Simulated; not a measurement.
# Dy, PBE: a self-consistent calculation at fixed positions

Program: an electronic-structure code (development build), plane waves with its own PAW datasets. The cell is a known structure type with other elements put in, then strained and with its atoms displaced. It was generated, and needn't be a real material.

## Input

Lengths are in Å, energies in eV and positions fractional. Keys for the starting density, mixing and convergence are left out.

```yaml
crystal:
  lattice:
    - [3.747666, 0.040429, 0.031191]
    - [0.041112, 3.553078, 0.106465]
    - [0.094762, 0.318083, 10.846724]
  atoms:
    - { symbol: Dy, position: [0.490609, 0.459779, 0.504938] }
kpoints:
  mp_grid: { grid: [5, 5, 2], shift: [0.0, 0.0, 0.0] }
magnetization:
  spin_polarized: false
scf:
  occupations: { method: fermi_dirac }
  lower_state_search: "off"
hamiltonian:
  pseudopotentials: { kind: paw }
  xc: pbe
basis:
  ecutwfc: 420
```

## Result

- Free energy: -10600.6651 eV per cell, -10600.6651 eV per atom (its zero depends on the PAW datasets)
- Energy extrapolated to zero smearing: -10600.2476 eV per cell
- Valence electrons: 20
- k-points at the start of the run: 26
- Spin: not polarised

Electrons near each atom are the smooth valence density's integral over a sphere (radii in Å: Dy 1.40). The spheres may overlap, only waves up to 11 Å⁻¹ are summed, and the values aren't ionic charges.

| Atom | Electrons |
|---|---|
| Dy 1 | 17.82 |

Long-wave Fourier components of the smooth valence density, as its integral over the cell times exp(-iG·r), in electrons:

| h k l | d, Å | Re | Im |
|---|---|---|---|
| 0 0 1 | 10.831 | -19.1 | 0.59 |
| 0 0 2 | 5.416 | 17.0 | -1.05 |
| 1 0 0 | 3.747 | -14.2 | -0.84 |
| 0 0 3 | 3.610 | -14.4 | 1.35 |
| 1 0 1 | 3.558 | 14.0 | 0.39 |
| 0 1 0 | 3.548 | -13.4 | -3.46 |
| 1 0 -1 | 3.523 | 13.8 | 1.25 |
| 0 1 1 | 3.432 | 13.3 | 3.00 |
| 0 1 -1 | 3.314 | 12.9 | 3.75 |
| 1 0 2 | 3.104 | -13.0 | 0.04 |
| 1 0 -2 | 3.058 | -12.8 | -1.56 |
| 0 1 2 | 3.051 | -12.6 | -2.43 |
| 0 1 -2 | 2.891 | -11.8 | -3.84 |
| 0 0 4 | 2.708 | 12.0 | -1.49 |

This state isn't known to be the ground state.
